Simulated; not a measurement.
# UCO5, r2SCAN: a self-consistent calculation at fixed positions

Program: an electronic-structure code (development build), plane waves with its own PAW datasets. The cell matches entry 9004535 of the Crystallography Open Database, at 1.000 times its volume per atom.

## Input

Lengths are in Å, energies in eV and positions fractional. Keys for the starting density, mixing and convergence are left out.

```yaml
crystal:
  lattice:
    - [-2.42, 4.6365, 2.149]
    - [2.42, -4.6365, 2.149]
    - [2.42, 4.6365, -2.149]
  atoms:
    - { symbol: U, position: [0.0, 0.0, 0.0] }
    - { symbol: C, position: [0.3864, 0.8864, 0.5] }
    - { symbol: O, position: [0.8071, 0.9951, 0.812] }
    - { symbol: O, position: [0.1831, 0.9951, 0.188] }
    - { symbol: O, position: [0.5066, 0.7704, 0.2638] }
    - { symbol: O, position: [0.5066, 0.2428, 0.7362] }
    - { symbol: O, position: [0.0795, 0.5795, 0.5] }
kpoints:
  mp_grid: { grid: [5, 6, 4], shift: [0.5, 0.0, 0.0] }
magnetization:
  spin_polarized: false
scf:
  occupations: { method: fermi_dirac }
hamiltonian:
  pseudopotentials: { kind: paw }
  xc: r2scan
basis:
  ecutwfc: 500
```

## Result

- Free energy: -17198.0411 eV per cell, -2456.8630 eV per atom (its zero depends on the PAW datasets)
- Energy extrapolated to zero smearing: -17198.0411 eV per cell
- Valence electrons: 48
- k-points at the start of the run: 62
- Spin: not polarised

Electrons near each atom are the smooth valence density's integral over a sphere (radii in Å: U 1.40, C 1.06, O 0.95). The spheres may overlap, only waves up to 11 Å⁻¹ are summed, and the values aren't ionic charges.

| Atom | Electrons |
|---|---|
| U 1 | 12.20 |
| C 2 | 6.09 |
| O 3 | 5.90 |
| O 4 | 5.90 |
| O 5 | 6.04 |
| O 6 | 6.04 |
| O 7 | 5.97 |

Long-wave Fourier components of the smooth valence density, as the integral over the cell of the density times exp(-iG·r), in electrons:

| h k l | d, Å | Re | Im |
|---|---|---|---|
| 1 -1 1 | 4.636 | 20.1 | 0.00 |
| 0 0 1 | 4.291 | 3.48 | 0.00 |
| 1 -1 0 | 4.291 | 3.48 | 0.00 |
| 0 1 -1 | 3.900 | 3.94 | -3.55 |
| 1 0 0 | 3.900 | 3.94 | -3.55 |
| 0 1 0 | 3.214 | 13.6 | 3.82 |
| 1 0 -1 | 3.214 | 13.6 | 3.82 |
| 0 1 -2 | 2.641 | -3.10 | 2.84 |
| 1 0 1 | 2.641 | -3.10 | 2.84 |
| 1 -2 1 | 2.641 | -3.10 | -2.84 |
| 2 -1 0 | 2.641 | -3.10 | 2.84 |
| 1 -1 2 | 2.605 | -9.80 | 0.00 |
| 2 -2 1 | 2.605 | -9.80 | 0.00 |
| 1 -2 2 | 2.509 | -9.06 | 2.87 |

This state isn't known to be the ground state.
